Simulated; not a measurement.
# Sr2MnTe4, r2SCAN: a self-consistent calculation at fixed positions

Program: an electronic-structure code (development build), plane waves with its own PAW datasets. The cell is a known structure type with other elements put in, at an estimated volume. It was generated, and needn't be a real material.

## Input

Lengths are in Å, energies in eV and positions fractional. Keys for the starting density, mixing and convergence are left out.

```yaml
crystal:
  lattice:
    - [0.0, 4.718558, 0.0]
    - [4.718558, 0.0, 0.0]
    - [2.359279, 2.359279, -7.784935]
  atoms:
    - { symbol: Sr, position: [0.356, 0.356, 0.288] }
    - { symbol: Sr, position: [0.644, 0.644, 0.712] }
    - { symbol: Mn, position: [0.0, 0.0, 0.0] }
    - { symbol: Te, position: [0.5, 0.0, 0.0] }
    - { symbol: Te, position: [0.0, 0.5, 0.0] }
    - { symbol: Te, position: [0.157, 0.157, 0.686] }
    - { symbol: Te, position: [0.843, 0.843, 0.314] }
kpoints:
  mp_grid: { grid: [4, 4, 3], shift: [0.5, 0.5, 0.5] }
magnetization:
  spin_polarized: false
scf:
  occupations: { method: fermi_dirac }
  lower_state_search: "off"
hamiltonian:
  pseudopotentials: { kind: paw }
  xc: r2scan
basis:
  ecutwfc: 500
```

## Result

- Free energy: -38996.2498 eV per cell, -5570.8928 eV per atom (its zero depends on the PAW datasets)
- Energy extrapolated to zero smearing: -38996.1342 eV per cell
- Valence electrons: 99
- k-points at the start of the run: 16
- Spin: not polarised

Electrons near each atom are the smooth valence density's integral over a sphere (radii in Å: Sr 1.40, Mn 1.40, Te 1.40). The spheres may overlap, only waves up to 11 Å⁻¹ are summed, and the values aren't ionic charges.

| Atom | Electrons |
|---|---|
| Sr 1 | 8.09 |
| Sr 2 | 8.09 |
| Mn 3 | 15.66 |
| Te 4 | 14.49 |
| Te 5 | 14.49 |
| Te 6 | 14.36 |
| Te 7 | 14.36 |

Long-wave Fourier components of the smooth valence density, as its integral over the cell times exp(-iG·r), in electrons:

| h k l | d, Å | Re | Im |
|---|---|---|---|
| 0 0 1 | 7.785 | 27.7 | 0.00 |
| 0 1 0 | 4.516 | 18.1 | 0.00 |
| 0 1 1 | 4.516 | 18.1 | 0.00 |
| 1 0 0 | 4.516 | 18.1 | 0.00 |
| 1 0 1 | 4.516 | 18.1 | 0.00 |
| 0 0 2 | 3.893 | 8.33 | 0.00 |
| 0 1 2 | 3.491 | 0.23 | 0.00 |
| 0 1 -1 | 3.491 | 0.23 | 0.00 |
| 1 0 2 | 3.491 | 0.23 | 0.00 |
| 1 0 -1 | 3.491 | 0.23 | 0.00 |
| 1 1 1 | 3.337 | 21.5 | 0.00 |
| 1 -1 0 | 3.337 | 21.5 | 0.00 |
| 1 1 0 | 3.067 | -18.2 | 0.00 |
| 1 1 2 | 3.067 | -18.2 | 0.00 |

This state isn't known to be the ground state.
